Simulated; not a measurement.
# LaS, PBE: a self-consistent calculation at fixed positions

Program: an electronic-structure code (development build), plane waves with its own PAW datasets. The system is an isolated atom, molecule or cluster in a periodic box.

## Input

Lengths are in Å, energies in eV and positions fractional. Keys for the starting density, mixing and convergence are left out.

```yaml
crystal:
  lattice:
    - [11.057589, 0.0, 0.0]
    - [0.0, 11.057589, 0.0]
    - [0.0, 0.0, 11.057589]
  atoms:
    - { symbol: La, position: [0.5, 0.5, 0.359252403], spin: 0.5 }
    - { symbol: S, position: [0.5, 0.5, 0.640747597], spin: 0.5 }
kpoints:
  mp_grid: { grid: [1, 1, 1], shift: [0.0, 0.0, 0.0] }
magnetization:
  spin_polarized: true
scf:
  occupations: { method: gaussian, width: 0.1581 }
hamiltonian:
  pseudopotentials: { kind: paw }
  xc: pbe
basis:
  ecutwfc: 420
```

## Result

- Free energy: -7148.9676 eV per cell, -3574.4838 eV per atom (its zero depends on the PAW datasets)
- Energy extrapolated to zero smearing: -7148.9391 eV per cell
- Valence electrons: 17
- k-points at the start of the run: 1 (the crystal's symmetry wasn't imposed)
- Spin: collinear
- Total spin moment of the cell: about 1.0 μB

Electrons near each atom are the smooth valence density's integral over a sphere (radii in Å: La 1.40, S 1.32). The spheres may overlap, only waves up to 11 Å⁻¹ are summed, and the values aren't ionic charges. The spin moments are the program's own, from other spheres that don't overlap.

| Atom | Electrons | Spin moment, μB |
|---|---|---|
| La 1 | 8.12 | 0.42 |
| S 2 | 4.97 | -0.15 |

Long-wave Fourier components of the smooth valence density, as its integral over the cell times exp(-iG·r), in electrons:

| h k l | d, Å | Re | Im |
|---|---|---|---|
| 0 0 1 | 11.058 | -10.1 | -2.46 |
| 0 1 0 | 11.058 | -15.7 | 0.00 |
| 1 0 0 | 11.058 | -15.7 | 0.00 |
| 0 1 1 | 7.819 | 9.31 | 2.28 |
| 0 1 -1 | 7.819 | 9.31 | -2.28 |
| 1 0 1 | 7.819 | 9.31 | 2.28 |
| 1 0 -1 | 7.819 | 9.31 | -2.28 |
| 1 1 0 | 7.819 | 14.4 | 0.00 |
| 1 -1 0 | 7.819 | 14.6 | 0.00 |
| 1 1 1 | 6.384 | -8.58 | -2.03 |
| 1 1 -1 | 6.384 | -8.58 | 2.03 |
| 1 -1 1 | 6.384 | -8.70 | -2.24 |
| 1 -1 -1 | 6.384 | -8.70 | 2.24 |
| 0 0 2 | 5.529 | -2.24 | 2.32 |

This state isn't known to be the ground state.
